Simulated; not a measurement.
# Cu4Si4Ho4, PBE: a self-consistent calculation at fixed positions

Program: an electronic-structure code (development build), plane waves with its own PAW datasets. The cell is a slab in vacuum. It was generated, and needn't be a real material.

## Input

Lengths are in Å, energies in eV and positions fractional. Keys for the starting density, mixing and convergence are left out.

```yaml
crystal:
  lattice:
    - [4.256472, 0.0, 0.0]
    - [-0.488536, 7.604828, 0.0]
    - [0.0, 0.0, 23.24732766]
  atoms:
    - { symbol: Cu, position: [0.608587, 0.277138, 0.37325592] }
    - { symbol: Cu, position: [0.109936, 0.265012, 0.52625485] }
    - { symbol: Cu, position: [0.101714, 0.775773, 0.41635706] }
    - { symbol: Cu, position: [0.701451, 0.801014, 0.57022811] }
    - { symbol: Si, position: [0.55652, 0.757955, 0.36563342] }
    - { symbol: Si, position: [0.158405, 0.80275, 0.51905586] }
    - { symbol: Si, position: [0.114489, 0.281334, 0.41533211] }
    - { symbol: Si, position: [0.690148, 0.313411, 0.57275779] }
    - { symbol: Ho, position: [0.630975, 0.02663, 0.46754147] }
    - { symbol: Ho, position: [0.18145, 0.071135, 0.6236928] }
    - { symbol: Ho, position: [0.650742, 0.528949, 0.47327374] }
    - { symbol: Ho, position: [0.199157, 0.57184, 0.63436658] }
kpoints:
  mp_grid: { grid: [4, 3, 1], shift: [0.0, 0.5, 0.0] }
magnetization:
  spin_polarized: false
scf:
  occupations: { method: fermi_dirac }
  lower_state_search: "off"
hamiltonian:
  pseudopotentials: { kind: paw }
  xc: pbe
efield:
  axis: 3
  dipole_correction: true
basis:
  ecutwfc: 420
```

## Result

- Free energy: -74311.1849 eV per cell, -6192.5987 eV per atom (its zero depends on the PAW datasets)
- Energy extrapolated to zero smearing: -74309.7408 eV per cell
- Valence electrons: 176
- k-points at the start of the run: 7
- Spin: not polarised

Electrons near each atom are the smooth valence density's integral over a sphere (radii in Å: Cu 1.40, Si 1.40, Ho 1.40). The spheres may overlap, only waves up to 11 Å⁻¹ are summed, and the values aren't ionic charges.

| Atom | Electrons |
|---|---|
| Cu 1 | 18.42 |
| Cu 2 | 18.73 |
| Cu 3 | 18.60 |
| Cu 4 | 18.55 |
| Si 5 | 2.97 |
| Si 6 | 3.39 |
| Si 7 | 3.24 |
| Si 8 | 3.43 |
| Ho 9 | 18.96 |
| Ho 10 | 18.92 |
| Ho 11 | 18.94 |
| Ho 12 | 18.86 |

Long-wave Fourier components of the smooth valence density, as the integral over the cell of the density times exp(-iG·r), in electrons:

| h k l | d, Å | Re | Im |
|---|---|---|---|
| 0 0 1 | 23.247 | -148 | 7.84 |
| 0 0 2 | 11.624 | 81.2 | -8.20 |
| 0 0 3 | 7.749 | -11.8 | -0.25 |
| 0 1 0 | 7.605 | 3.28 | -0.30 |
| 0 1 1 | 7.228 | -11.0 | 0.78 |
| 0 1 -1 | 7.228 | 2.74 | -1.66 |
| 0 1 2 | 6.364 | 12.9 | -1.34 |
| 0 1 -2 | 6.364 | -2.56 | 4.42 |
| 0 0 4 | 5.812 | -27.6 | 12.0 |
| 0 1 3 | 5.428 | -4.57 | 4.01 |
| 0 1 -3 | 5.428 | -2.78 | -4.55 |
| 0 0 5 | 4.649 | 27.9 | -19.3 |
| 0 1 4 | 4.618 | -11.7 | -9.90 |
| 0 1 -4 | 4.618 | 8.28 | -2.09 |

This state isn't known to be the ground state. Spin polarisation was switched off, and a magnetic state may lie much lower.
